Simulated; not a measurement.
# H2S, PBEsol: a self-consistent calculation at fixed positions

Program: an electronic-structure code (development build), plane waves with its own PAW datasets. The cell is strained, with displaced atoms. It was generated, and needn't be a real material.

## Input

Lengths are in Å, energies in eV and positions fractional. Keys for the starting density, mixing and convergence are left out.

```yaml
crystal:
  lattice:
    - [0.066667, 2.821224, 2.81468]
    - [2.784576, 0.063534, 2.817814]
    - [2.805124, 2.844905, 0.042986]
  atoms:
    - { symbol: H, position: [0.221139, 0.187725, 0.298065] }
    - { symbol: H, position: [0.704094, 0.772848, 0.798914] }
    - { symbol: S, position: [0.992511, 0.019162, 0.005811] }
kpoints:
  mp_grid: { grid: [6, 6, 6], shift: [0.0, 0.0, 0.0] }
magnetization:
  spin_polarized: false
scf:
  occupations: { method: methfessel_paxton, width: 0.0215 }
  lower_state_search: "off"
hamiltonian:
  pseudopotentials: { kind: paw }
  xc: pbesol
basis:
  ecutwfc: 420
```

## Result

- Free energy: -912.5430 eV per cell, -304.1810 eV per atom (its zero depends on the PAW datasets)
- Energy extrapolated to zero smearing: -912.5430 eV per cell
- Valence electrons: 8
- k-points at the start of the run: 112
- Spin: not polarised

Electrons near each atom are the smooth valence density's integral over a sphere (radii in Å: H 0.66, S 1.32). The spheres may overlap, only waves up to 11 Å⁻¹ are summed, and the values aren't ionic charges.

| Atom | Electrons |
|---|---|
| H 1 | 0.38 |
| H 2 | 0.38 |
| S 3 | 4.84 |

Long-wave Fourier components of the smooth valence density, as the integral over the cell of the density times exp(-iG·r), in electrons:

| h k l | d, Å | Re | Im |
|---|---|---|---|
| 1 1 1 | 3.283 | 2.63 | -0.34 |
| 0 0 1 | 3.217 | 2.79 | -0.09 |
| 0 1 0 | 3.185 | 3.00 | -0.30 |
| 1 0 0 | 3.180 | 2.69 | 0.10 |
| 1 0 1 | 2.800 | 1.26 | 0.09 |
| 1 1 0 | 2.794 | 1.31 | -0.55 |
| 0 1 1 | 2.760 | 1.23 | -0.16 |
| 1 1 2 | 1.997 | 1.25 | -0.25 |
| 2 1 1 | 1.992 | 1.24 | 0.15 |
| 1 2 1 | 1.980 | 1.16 | -0.04 |
| 0 1 -1 | 1.964 | 1.14 | 0.20 |
| 1 0 -1 | 1.948 | 1.08 | 0.37 |
| 1 -1 0 | 1.936 | 1.12 | 0.16 |
| 2 1 2 | 1.710 | 0.34 | 0.00 |

This state isn't known to be the ground state.
